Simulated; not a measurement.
# VPbO3, a composed functional: a self-consistent calculation at fixed positions

Program: an electronic-structure code (development build), plane waves with its own PAW datasets. The cell matches entry 4000425 of the Crystallography Open Database, at 1.049 times its volume per atom.

## Input

Lengths are in Å, energies in eV and positions fractional. Keys for the starting density, mixing and convergence are left out.

```yaml
crystal:
  lattice:
    - [3.86099104, 0.0, 0.0]
    - [0.0, 3.86099104, 0.0]
    - [0.0, 0.0, 4.74519716]
  atoms:
    - { symbol: V, position: [0.0, 0.0, 0.0] }
    - { symbol: Pb, position: [0.5, 0.5, 0.5708] }
    - { symbol: O, position: [0.5, 0.0, 0.8806] }
    - { symbol: O, position: [0.0, 0.5, 0.8806] }
    - { symbol: O, position: [0.0, 0.0, 0.358] }
kpoints:
  mp_grid: { grid: [5, 5, 4], shift: [0.5, 0.5, 0.5] }
magnetization:
  spin_polarized: false
scf:
  occupations: { method: fermi_dirac }
  lower_state_search: "off"
hamiltonian:
  pseudopotentials: { kind: paw }
  xc: { exchange: r2scan, correlation: pbesol }
basis:
  ecutwfc: 500
```

## Result

- Free energy: -16568.3513 eV per cell, -3313.6703 eV per atom (its zero depends on the PAW datasets)
- Energy extrapolated to zero smearing: -16568.3017 eV per cell
- Valence electrons: 45
- k-points at the start of the run: 12
- Spin: not polarised

Electrons near each atom are the smooth valence density's integral over a sphere (radii in Å: V 1.40, Pb 1.40, O 0.95). The spheres may overlap, only waves up to 11 Å⁻¹ are summed, and the values aren't ionic charges.

| Atom | Electrons |
|---|---|
| V 1 | 13.11 |
| Pb 2 | 11.84 |
| O 3 | 5.72 |
| O 4 | 5.72 |
| O 5 | 5.69 |

Long-wave Fourier components of the smooth valence density, as its integral over the cell times exp(-iG·r), in electrons:

| h k l | d, Å | Re | Im |
|---|---|---|---|
| 0 0 1 | 4.745 | 5.57 | 7.59 |
| 0 1 0 | 3.861 | 5.29 | 0.00 |
| 1 0 0 | 3.861 | 5.29 | 0.00 |
| 0 1 1 | 2.995 | 12.1 | -6.71 |
| 0 1 -1 | 2.995 | 12.1 | 6.71 |
| 1 0 1 | 2.995 | 12.1 | -6.71 |
| 1 0 -1 | 2.995 | 12.1 | 6.71 |
| 1 1 0 | 2.730 | 10.1 | 0.00 |
| 1 -1 0 | 2.730 | 10.1 | 0.00 |
| 0 0 2 | 2.373 | 10.2 | 6.77 |
| 1 1 1 | 2.366 | -6.13 | -5.65 |
| 1 1 -1 | 2.366 | -6.13 | 5.65 |
| 1 -1 1 | 2.366 | -6.13 | -5.65 |
| 1 -1 -1 | 2.366 | -6.13 | 5.65 |

This state isn't known to be the ground state.
